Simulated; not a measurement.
# TiTl3, a composed functional: a self-consistent calculation at fixed positions

Program: an electronic-structure code (development build), plane waves with its own PAW datasets. The cell is a known structure type with other elements put in, then strained and with its atoms displaced. It was generated, and needn't be a real material.

## Input

Lengths are in Å, energies in eV and positions fractional. Keys for the starting density, mixing and convergence are left out.

```yaml
crystal:
  lattice:
    - [4.484476, -0.028686, -0.01481]
    - [-0.028686, 4.795486, 0.111357]
    - [-0.01481, 0.111357, 4.656564]
  atoms:
    - { symbol: Ti, position: [0.978513, 0.959659, 0.0026] }
    - { symbol: Tl, position: [0.049543, 0.454206, 0.473749] }
    - { symbol: Tl, position: [0.454794, 0.032826, 0.424218] }
    - { symbol: Tl, position: [0.517345, 0.49173, 0.019072] }
kpoints:
  mp_grid: { grid: [4, 4, 4], shift: [0.0, 0.0, 0.0] }
magnetization:
  spin_polarized: false
scf:
  occupations: { method: fermi_dirac }
  lower_state_search: "off"
hamiltonian:
  pseudopotentials: { kind: paw }
  xc: { exchange: { b88: 0.54, rpw86: 0.46 }, correlation: pbesol }
basis:
  ecutwfc: 420
```

## Result

- Free energy: -37078.4566 eV per cell, -9269.6141 eV per atom (its zero depends on the PAW datasets)
- Energy extrapolated to zero smearing: -37078.3912 eV per cell
- Valence electrons: 51
- k-points at the start of the run: 36
- Spin: not polarised

Electrons near each atom are the smooth valence density's integral over a sphere (radii in Å: Ti 1.40, Tl 1.40). The spheres may overlap, only waves up to 11 Å⁻¹ are summed, and the values aren't ionic charges.

| Atom | Electrons |
|---|---|
| Ti 1 | 10.53 |
| Tl 2 | 11.39 |
| Tl 3 | 11.44 |
| Tl 4 | 11.39 |

Long-wave Fourier components of the smooth valence density, as its integral over the cell times exp(-iG·r), in electrons:

| h k l | d, Å | Re | Im |
|---|---|---|---|
| 0 1 0 | 4.791 | -0.43 | -2.92 |
| 0 0 1 | 4.653 | 0.82 | -7.38 |
| 1 0 0 | 4.484 | -0.39 | -3.29 |
| 0 1 1 | 3.419 | -0.61 | 3.69 |
| 1 -1 0 | 3.294 | 2.18 | -1.43 |
| 0 1 -1 | 3.262 | 1.56 | 6.48 |
| 1 1 0 | 3.254 | -0.44 | 2.07 |
| 1 0 -1 | 3.239 | 0.76 | 3.12 |
| 1 0 1 | 3.219 | -1.67 | 8.73 |
| 1 -1 -1 | 2.736 | 23.6 | -5.12 |
| 1 1 1 | 2.702 | 23.4 | 5.37 |
| 1 -1 1 | 2.643 | 20.9 | -0.17 |
| 1 1 -1 | 2.633 | 23.0 | -0.44 |
| 0 2 0 | 2.396 | 19.3 | 4.13 |

This state isn't known to be the ground state.
